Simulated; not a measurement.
# Tl3Se3As, r2SCAN: a self-consistent calculation at fixed positions

Program: an electronic-structure code (development build), plane waves with its own PAW datasets. The cell is strained, with displaced atoms. It was generated, and needn't be a real material.

## Input

Lengths are in Å, energies in eV and positions fractional. Keys for the starting density, mixing and convergence are left out.

```yaml
crystal:
  lattice:
    - [4.955317, 2.910562, 2.290267]
    - [-4.770521, 2.652736, 2.215261]
    - [-0.130886, -5.736424, 2.461355]
  atoms:
    - { symbol: Tl, position: [0.181381, 0.184189, 0.576521] }
    - { symbol: Tl, position: [0.589954, 0.204811, 0.180597] }
    - { symbol: Tl, position: [0.198082, 0.601504, 0.224136] }
    - { symbol: Se, position: [0.657159, 0.645519, 0.014594] }
    - { symbol: Se, position: [0.04173, 0.643009, 0.648828] }
    - { symbol: Se, position: [0.68038, 0.061475, 0.681472] }
    - { symbol: As, position: [0.736183, 0.73399, 0.740935] }
kpoints:
  mp_grid: { grid: [4, 4, 3], shift: [0.0, 0.0, 0.5] }
magnetization:
  spin_polarized: false
scf:
  occupations: { method: methfessel_paxton, width: 0.0698 }
  lower_state_search: "off"
hamiltonian:
  pseudopotentials: { kind: paw }
  xc: r2scan
basis:
  ecutwfc: 500
```

## Result

- Free energy: -55674.8408 eV per cell, -7953.5487 eV per atom (its zero depends on the PAW datasets)
- Energy extrapolated to zero smearing: -55674.8407 eV per cell
- Valence electrons: 102
- k-points at the start of the run: 26
- Spin: not polarised

Electrons near each atom are the smooth valence density's integral over a sphere (radii in Å: Tl 1.40, Se 1.40, As 1.40). The spheres may overlap, only waves up to 11 Å⁻¹ are summed, and the values aren't ionic charges.

| Atom | Electrons |
|---|---|
| Tl 1 | 11.21 |
| Tl 2 | 11.19 |
| Tl 3 | 11.18 |
| Se 4 | 15.36 |
| Se 5 | 15.09 |
| Se 6 | 15.20 |
| As 7 | 14.78 |

Long-wave Fourier components of the smooth valence density, as the integral over the cell of the density times exp(-iG·r), in electrons:

| h k l | d, Å | Re | Im |
|---|---|---|---|
| 0 0 1 | 5.522 | -4.18 | 20.9 |
| 1 0 0 | 5.393 | -2.38 | 19.9 |
| 0 1 0 | 5.220 | -6.80 | 16.3 |
| 1 0 -1 | 5.013 | 0.55 | 4.99 |
| 1 -1 0 | 4.857 | -0.51 | -0.72 |
| 0 1 -1 | 4.786 | 1.91 | -0.47 |
| 1 -1 -1 | 3.685 | 11.9 | -11.9 |
| 1 -1 1 | 3.610 | 7.79 | 8.35 |
| 1 1 -1 | 3.550 | 7.14 | 8.92 |
| 1 0 1 | 3.252 | -32.5 | 21.9 |
| 0 1 1 | 3.239 | -21.6 | 17.5 |
| 1 1 0 | 3.166 | -19.4 | 17.4 |
| 1 0 -2 | 3.004 | -5.07 | -2.25 |
| 2 0 -1 | 2.942 | -7.57 | 5.56 |

This state isn't known to be the ground state.
